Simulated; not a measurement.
# Bi2Na6, RPBE: a self-consistent calculation at fixed positions

Program: an electronic-structure code (development build), plane waves with its own PAW datasets. The cell is a known structure type with other elements put in, at an estimated volume, with no exact symmetry. It was generated, and needn't be a real material.

## Input

Lengths are in Å, energies in eV and positions fractional. Keys for the starting density, mixing and convergence are left out.

```yaml
crystal:
  lattice:
    - [5.51721762, -0.09851478, -0.06581725]
    - [-2.84392544, 4.92995187, 0.00663917]
    - [-0.11664208, -0.05375776, 10.21601246]
  atoms:
    - { symbol: Bi, position: [0.335757, 0.626094, 0.243358] }
    - { symbol: Bi, position: [0.704339, 0.358721, 0.758142] }
    - { symbol: Na, position: [0.002884, 0.020449, 0.276722] }
    - { symbol: Na, position: [0.018178, 0.018752, 0.725828] }
    - { symbol: Na, position: [0.296874, 0.659648, 0.585686] }
    - { symbol: Na, position: [0.661433, 0.347498, 0.100885] }
    - { symbol: Na, position: [0.375979, 0.682272, 0.929763] }
    - { symbol: Na, position: [0.690325, 0.369429, 0.431474] }
kpoints:
  mp_grid: { grid: [4, 4, 2], shift: [0.0, 0.5, 0.5] }
magnetization:
  spin_polarized: false
scf:
  occupations: { method: fermi_dirac }
  lower_state_search: "off"
hamiltonian:
  pseudopotentials: { kind: paw }
  xc: rpbe
basis:
  ecutwfc: 420
```

## Result

- Free energy: -33761.6711 eV per cell, -4220.2089 eV per atom (its zero depends on the PAW datasets)
- Energy extrapolated to zero smearing: -33761.6686 eV per cell
- Valence electrons: 84
- k-points at the start of the run: 16
- Spin: not polarised

Electrons near each atom are the smooth valence density's integral over a sphere (radii in Å: Bi 1.40, Na 1.40). The spheres may overlap, only waves up to 11 Å⁻¹ are summed, and the values aren't ionic charges.

| Atom | Electrons |
|---|---|
| Bi 1 | 12.90 |
| Bi 2 | 12.88 |
| Na 3 | 8.26 |
| Na 4 | 8.24 |
| Na 5 | 8.20 |
| Na 6 | 8.20 |
| Na 7 | 8.19 |
| Na 8 | 8.21 |

Long-wave Fourier components of the smooth valence density, as its integral over the cell times exp(-iG·r), in electrons:

| h k l | d, Å | Re | Im |
|---|---|---|---|
| 0 0 1 | 10.213 | -1.92 | -0.58 |
| 0 0 2 | 5.107 | -22.7 | -1.93 |
| 0 1 0 | 4.878 | -17.3 | -1.07 |
| 1 -1 0 | 4.875 | -8.20 | 1.61 |
| 1 0 0 | 4.729 | -8.42 | 1.06 |
| 1 -1 -1 | 4.426 | -8.06 | 5.85 |
| 0 1 -1 | 4.421 | -5.36 | -1.15 |
| 0 1 1 | 4.383 | 2.92 | 3.10 |
| 1 -1 1 | 4.373 | 7.19 | -2.01 |
| 1 0 -1 | 4.334 | 0.08 | -2.12 |
| 1 0 1 | 4.250 | -12.6 | 3.01 |
| 1 -1 -2 | 3.553 | -11.9 | -3.79 |
| 0 1 -2 | 3.547 | -8.97 | 2.56 |
| 1 0 -2 | 3.515 | -9.84 | -0.17 |

This state isn't known to be the ground state.
